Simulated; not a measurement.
# Cu2Bi4S8K2, r2SCAN: a self-consistent calculation at fixed positions

Program: an electronic-structure code (development build), plane waves with its own PAW datasets. The cell is a slab in vacuum. It was generated, and needn't be a real material.

## Input

Lengths are in Å, energies in eV and positions fractional. Keys for the starting density, mixing and convergence are left out.

```yaml
crystal:
  lattice:
    - [14.169412, 0.0, 0.0]
    - [0.086966, -6.75786, 0.0]
    - [0.0, 0.0, 20.62888559]
  atoms:
    - { symbol: Cu, position: [0.51721, 0.786568, 0.51189907] }
    - { symbol: Cu, position: [0.0254, 0.324887, 0.45223511] }
    - { symbol: Bi, position: [0.831731, 0.352298, 0.55162664] }
    - { symbol: Bi, position: [0.320608, 0.781786, 0.41204359] }
    - { symbol: S, position: [0.374275, 0.593241, 0.52850166] }
    - { symbol: S, position: [0.869658, 0.522119, 0.43480676] }
    - { symbol: S, position: [0.642468, 0.552875, 0.53440751] }
    - { symbol: S, position: [0.137997, 0.547591, 0.43405546] }
    - { symbol: Bi, position: [0.70725, 0.698288, 0.42553573] }
    - { symbol: Bi, position: [0.208804, 0.420717, 0.54512947] }
    - { symbol: S, position: [0.772637, 0.036387, 0.4891642] }
    - { symbol: S, position: [0.272746, 0.110289, 0.47919477] }
    - { symbol: K, position: [0.998483, 0.855654, 0.50033166] }
    - { symbol: K, position: [0.495591, 0.2607, 0.46157568] }
    - { symbol: S, position: [0.006257, 0.258371, 0.56252705] }
    - { symbol: S, position: [0.510123, 0.012554, 0.58795641] }
kpoints:
  mp_grid: { grid: [2, 3, 1], shift: [0.5, 0.5, 0.0] }
magnetization:
  spin_polarized: false
scf:
  occupations: { method: fermi_dirac }
  lower_state_search: "off"
hamiltonian:
  pseudopotentials: { kind: paw }
  xc: r2scan
efield:
  axis: 3
  dipole_correction: true
  amplitude: 0.23
basis:
  ecutwfc: 500
```

## Result

- Free energy: -73238.6477 eV per cell, -4577.4155 eV per atom (its zero depends on the PAW datasets)
- Energy extrapolated to zero smearing: -73238.4652 eV per cell
- Valence electrons: 164
- k-points at the start of the run: 3
- Spin: not polarised

Electrons near each atom are the smooth valence density's integral over a sphere (radii in Å: Cu 1.40, Bi 1.40, S 1.32, K 1.40). The spheres may overlap, only waves up to 11 Å⁻¹ are summed, and the values aren't ionic charges.

| Atom | Electrons |
|---|---|
| Cu 1 | 18.47 |
| Cu 2 | 18.42 |
| Bi 3 | 12.64 |
| Bi 4 | 12.61 |
| S 5 | 5.20 |
| S 6 | 5.27 |
| S 7 | 5.19 |
| S 8 | 5.27 |
| Bi 9 | 12.67 |
| Bi 10 | 12.63 |
| S 11 | 5.19 |
| S 12 | 5.19 |
| K 13 | 7.83 |
| K 14 | 7.83 |
| S 15 | 5.31 |
| S 16 | 5.08 |

Long-wave Fourier components of the smooth valence density, as its integral over the cell times exp(-iG·r), in electrons:

| h k l | d, Å | Re | Im |
|---|---|---|---|
| 0 0 1 | 20.629 | -153 | -10.0 |
| 1 0 0 | 14.168 | 0.52 | -1.23 |
| 1 0 1 | 11.679 | -3.29 | -1.49 |
| 1 0 -1 | 11.679 | 1.83 | 3.01 |
| 0 0 2 | 10.314 | 123 | 16.6 |
| 1 0 2 | 8.339 | 4.93 | 4.92 |
| 1 0 -2 | 8.339 | -3.11 | -4.20 |
| 2 0 0 | 7.084 | 10.8 | 1.26 |
| 0 0 3 | 6.876 | -82.6 | -17.7 |
| 0 1 0 | 6.758 | -25.2 | 4.83 |
| 2 0 1 | 6.700 | -11.8 | 4.10 |
| 2 0 -1 | 6.700 | -12.4 | -5.06 |
| 0 1 1 | 6.422 | 34.0 | -1.57 |
| 0 1 -1 | 6.422 | 12.8 | -5.42 |

This state isn't known to be the ground state.
